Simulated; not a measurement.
# SmN, PBE +U with spin-orbit coupling: a self-consistent calculation at fixed positions

Program: an electronic-structure code (development build), plane waves with its own PAW datasets. The cell is a crystal's, with a point defect. It was generated, and needn't be a real material.

## Input

Lengths are in Å, energies in eV and positions fractional. Keys for the starting density, mixing and convergence are left out.

```yaml
crystal:
  lattice:
    - [0.007053, 2.701323, 2.70244]
    - [2.707383, -0.002395, 2.711888]
    - [2.707491, 2.710878, -0.002502]
  atoms:
    - { symbol: Sm, position: [0.019649, 0.030733, 0.992113], spin: 5, spin_axis: [0.33517, 0.33354, -0.88114] }
    - { symbol: "N", position: [0.510733, 0.536215, 0.443617] }
kpoints:
  mp_grid: { grid: [6, 6, 6], shift: [0.0, 0.5, 0.5] }
magnetization:
  noncollinear: true
  spin_orbit: true
scf:
  occupations: { method: fermi_dirac, width: 0.1174 }
hamiltonian:
  pseudopotentials: { kind: paw_fr }
  xc: pbe
  hubbard:
    projectors: all-electron-ortho-atomic
    sites: [{ species: Sm, l: f, u_eff: 4.67 }]
basis:
  ecutwfc: 420
```

## Result

- Free energy: -8638.1967 eV per cell, -4319.0983 eV per atom (its zero depends on the PAW datasets)
- Energy extrapolated to zero smearing: -8638.1889 eV per cell
- Valence electrons: 21
- k-points at the start of the run: 216
- Spin: spinor wavefunctions
- Total spin moment of the cell: about (0.1, 0.0, -4.9) μB

Electrons near each atom are the smooth valence density's integral over a sphere (radii in Å: Sm 1.40, N 1.02). The spheres may overlap, only waves up to 11 Å⁻¹ are summed, and the values aren't ionic charges. The spin moments are the program's own, under a smooth weight round each atom that overlaps its neighbours', so an atom can show some of a neighbour's spin and they needn't add up to the total.

| Atom | Electrons | Spin moment (x, y, z), μB |
|---|---|---|
| Sm 1 | 13.50 | 0.08, -0.04, -4.78 |
| N 2 | 4.62 | 0.00, 0.00, 0.13 |

Eigenvalues of the Hubbard occupation matrices (spin and orbital together):

- Sm 1 4f: 0.00 0.00 0.00 0.00 0.01 0.01 0.01 0.05 0.06 1.00 1.00 1.00 1.00 1.00

Long-wave Fourier components of the smooth valence density, as the integral over the cell of the density times exp(-iG·r), in electrons:

| h k l | d, Å | Re | Im |
|---|---|---|---|
| 0 0 1 | 3.130 | 5.54 | -0.83 |
| 0 1 0 | 3.130 | 5.24 | -0.90 |
| 1 1 1 | 3.126 | 5.00 | -2.59 |
| 1 0 0 | 3.115 | 5.24 | -0.86 |
| 1 1 0 | 2.708 | 10.4 | -3.33 |
| 1 0 1 | 2.707 | 10.7 | 0.35 |
| 0 1 1 | 2.704 | 10.8 | -0.69 |
| 0 1 -1 | 1.919 | 6.04 | -2.11 |
| 1 2 1 | 1.916 | 5.94 | -2.37 |
| 1 1 2 | 1.916 | 6.21 | -0.29 |
| 1 0 -1 | 1.911 | 6.20 | -1.53 |
| 1 -1 0 | 1.911 | 6.39 | 0.61 |
| 2 1 1 | 1.911 | 6.07 | -1.78 |
| 1 2 0 | 1.636 | 1.84 | -1.01 |

This state isn't known to be the ground state. An open f shell has many self-consistent states, and a run often ends in a higher one.
